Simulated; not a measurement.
# GaHSnBa, r2SCAN: a self-consistent calculation at fixed positions

Program: an electronic-structure code (development build), plane waves with its own PAW datasets. The cell is a slab in vacuum. It was generated, and needn't be a real material.

## Input

Lengths are in Å, energies in eV and positions fractional. Keys for the starting density, mixing and convergence are left out.

```yaml
crystal:
  lattice:
    - [4.594941, 0.0, 0.0]
    - [0.072429, 5.47032, 0.0]
    - [0.0, 0.0, 19.87006029]
  atoms:
    - { symbol: Ga, position: [0.250188, 0.58122, 0.43654941] }
    - { symbol: H, position: [0.262926, 0.893339, 0.42777928] }
    - { symbol: Sn, position: [0.303662, 0.465181, 0.57222073] }
    - { symbol: Ba, position: [0.787604, 0.015578, 0.49951603] }
kpoints:
  mp_grid: { grid: [4, 4, 1], shift: [0.5, 0.5, 0.0] }
magnetization:
  spin_polarized: false
scf:
  occupations: { method: methfessel_paxton, width: 0.0111 }
  lower_state_search: "off"
hamiltonian:
  pseudopotentials: { kind: paw }
  xc: r2scan
efield:
  axis: 3
  dipole_correction: true
  amplitude: 0.046
basis:
  ecutwfc: 500
```

## Result

- Free energy: -15808.4193 eV per cell, -3952.1048 eV per atom (its zero depends on the PAW datasets)
- Energy extrapolated to zero smearing: -15808.4193 eV per cell
- Valence electrons: 38
- k-points at the start of the run: 8
- Spin: not polarised

Electrons near each atom are the smooth valence density's integral over a sphere (radii in Å: Ga 1.40, H 0.66, Sn 1.40, Ba 1.40). The spheres may overlap, only waves up to 11 Å⁻¹ are summed, and the values aren't ionic charges.

| Atom | Electrons |
|---|---|
| Ga 1 | 11.84 |
| H 2 | 0.65 |
| Sn 3 | 12.10 |
| Ba 4 | 7.31 |

Long-wave Fourier components of the smooth valence density, as the integral over the cell of the density times exp(-iG·r), in electrons:

| h k l | d, Å | Re | Im |
|---|---|---|---|
| 0 0 1 | 19.870 | -34.8 | 0.59 |
| 0 0 2 | 9.935 | 26.2 | -0.68 |
| 0 0 3 | 6.623 | -14.8 | 0.04 |
| 0 1 0 | 5.470 | -13.9 | 2.92 |
| 0 1 1 | 5.274 | 15.5 | -4.06 |
| 0 1 -1 | 5.274 | 8.48 | -1.33 |
| 0 0 4 | 4.968 | 3.31 | 1.14 |
| 0 1 2 | 4.792 | -13.0 | 4.18 |
| 0 1 -2 | 4.792 | -0.69 | -0.07 |
| 1 0 0 | 4.595 | -2.29 | -16.4 |
| 1 0 1 | 4.476 | 1.75 | 12.9 |
| 1 0 -1 | 4.476 | 2.09 | 15.9 |
| 0 1 3 | 4.218 | 7.47 | -3.06 |
| 0 1 -3 | 4.218 | -7.51 | 0.89 |

This state isn't known to be the ground state.
